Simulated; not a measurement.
# W2Cu4S8, BLYP: a self-consistent calculation at fixed positions

Program: an electronic-structure code (development build), plane waves with its own PAW datasets. The cell is disordered. It was generated, and needn't be a real material.

## Input

Lengths are in Å, energies in eV and positions fractional. Keys for the starting density, mixing and convergence are left out.

```yaml
crystal:
  lattice:
    - [7.188775, -0.815243, -0.630705]
    - [-0.794917, 6.566683, 0.805587]
    - [-1.042226, -0.319784, 6.968442]
  atoms:
    - { symbol: W, position: [0.493224, 0.104223, 0.549687] }
    - { symbol: W, position: [0.856343, 0.888784, 0.014571] }
    - { symbol: Cu, position: [0.135294, 0.727185, 0.390109] }
    - { symbol: Cu, position: [0.8236, 0.917375, 0.452004] }
    - { symbol: Cu, position: [0.499413, 0.580142, 0.533214] }
    - { symbol: Cu, position: [0.022421, 0.293134, 0.673433] }
    - { symbol: S, position: [0.023769, 0.692812, 0.752013] }
    - { symbol: S, position: [0.166293, 0.280548, 0.299229] }
    - { symbol: S, position: [0.62789, 0.214714, 0.980674] }
    - { symbol: S, position: [0.734132, 0.421023, 0.305641] }
    - { symbol: S, position: [0.449592, 0.852386, 0.199481] }
    - { symbol: S, position: [0.250533, 0.044713, 0.911729] }
    - { symbol: S, position: [0.384747, 0.416827, 0.046629] }
    - { symbol: S, position: [0.403275, 0.753972, 0.83412] }
kpoints:
  mp_grid: { grid: [3, 3, 3], shift: [0.0, 0.5, 0.0] }
magnetization:
  spin_polarized: false
scf:
  occupations: { method: fermi_dirac }
  lower_state_search: "off"
hamiltonian:
  pseudopotentials: { kind: paw }
  xc: blyp
basis:
  ecutwfc: 420
```

## Result

- Free energy: -54590.6424 eV per cell, -3899.3316 eV per atom (its zero depends on the PAW datasets)
- Energy extrapolated to zero smearing: -54590.3561 eV per cell
- Valence electrons: 152
- k-points at the start of the run: 14
- Spin: not polarised

Electrons near each atom are the smooth valence density's integral over a sphere (radii in Å: W 1.40, Cu 1.40, S 1.32). The spheres may overlap, only waves up to 11 Å⁻¹ are summed, and the values aren't ionic charges.

| Atom | Electrons |
|---|---|
| W 1 | 11.72 |
| W 2 | 11.71 |
| Cu 3 | 17.98 |
| Cu 4 | 18.00 |
| Cu 5 | 17.98 |
| Cu 6 | 17.93 |
| S 7 | 5.03 |
| S 8 | 4.94 |
| S 9 | 5.01 |
| S 10 | 4.95 |
| S 11 | 5.01 |
| S 12 | 5.02 |
| S 13 | 4.99 |
| S 14 | 5.07 |

Long-wave Fourier components of the smooth valence density, as its integral over the cell times exp(-iG·r), in electrons:

| h k l | d, Å | Re | Im |
|---|---|---|---|
| 1 0 0 | 6.891 | 5.79 | -0.34 |
| 0 0 1 | 6.864 | -41.0 | 2.24 |
| 0 1 0 | 6.465 | 8.60 | 15.8 |
| 1 0 -1 | 5.478 | -2.60 | -2.43 |
| 1 -1 0 | 5.354 | 9.82 | 16.0 |
| 0 1 1 | 4.803 | 26.3 | -14.9 |
| 1 -1 -1 | 4.697 | 12.9 | -10.1 |
| 0 1 -1 | 4.614 | -10.9 | -6.25 |
| 1 0 1 | 4.417 | 2.01 | 1.94 |
| 1 1 0 | 4.261 | 10.2 | 16.8 |
| 1 -1 1 | 3.867 | -13.4 | -11.1 |
| 1 1 -1 | 3.802 | -28.5 | 4.43 |
| 1 1 1 | 3.462 | 12.1 | -12.7 |
| 2 0 0 | 3.446 | 24.4 | 2.07 |

This state isn't known to be the ground state.
